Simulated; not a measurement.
# ZrC, PBE: a self-consistent calculation at fixed positions

Program: an electronic-structure code (development build), plane waves with its own PAW datasets. The cell is a known structure type with other elements put in, at an estimated volume. It was generated, and needn't be a real material.

## Input

Lengths are in Å, energies in eV and positions fractional. Keys for the starting density, mixing and convergence are left out.

```yaml
crystal:
  lattice:
    - [0.0, 2.24571, 2.24571]
    - [2.24571, 0.0, 2.24571]
    - [2.24571, 2.24571, 0.0]
  atoms:
    - { symbol: Zr, position: [0.0, 0.0, 0.0] }
    - { symbol: C, position: [0.5, 0.5, 0.5] }
kpoints:
  mp_grid: { grid: [7, 7, 7], shift: [0.0, 0.0, 0.0] }
magnetization:
  spin_polarized: false
scf:
  occupations: { method: fermi_dirac }
  lower_state_search: "off"
hamiltonian:
  pseudopotentials: { kind: paw }
  xc: pbe
basis:
  ecutwfc: 420
```

## Result

- Free energy: -4436.0951 eV per cell, -2218.0475 eV per atom (its zero depends on the PAW datasets)
- Energy extrapolated to zero smearing: -4436.0905 eV per cell
- Valence electrons: 16
- k-points at the start of the run: 20
- Spin: not polarised

Electrons near each atom are the smooth valence density's integral over a sphere (radii in Å: Zr 1.40, C 1.06). The spheres may overlap, only waves up to 11 Å⁻¹ are summed, and the values aren't ionic charges.

| Atom | Electrons |
|---|---|
| Zr 1 | 10.66 |
| C 2 | 4.03 |

Long-wave Fourier components of the smooth valence density, as its integral over the cell times exp(-iG·r), in electrons:

| h k l | d, Å | Re | Im |
|---|---|---|---|
| 0 0 1 | 2.593 | 2.90 | 0.00 |
| 0 1 0 | 2.593 | 2.90 | 0.00 |
| 1 0 0 | 2.593 | 2.90 | 0.00 |
| 1 1 1 | 2.593 | 2.90 | 0.00 |
| 0 1 1 | 2.246 | 5.57 | 0.00 |
| 1 0 1 | 2.246 | 5.57 | 0.00 |
| 1 1 0 | 2.246 | 5.57 | 0.00 |
| 1 2 1 | 1.588 | 2.30 | 0.00 |
| 2 1 1 | 1.588 | 2.30 | 0.00 |
| 0 1 -1 | 1.588 | 2.30 | 0.00 |
| 1 0 -1 | 1.588 | 2.30 | 0.00 |
| 1 1 2 | 1.588 | 2.30 | 0.00 |
| 1 -1 0 | 1.588 | 2.30 | 0.00 |
| 0 1 2 | 1.354 | 0.66 | 0.00 |

This state isn't known to be the ground state.
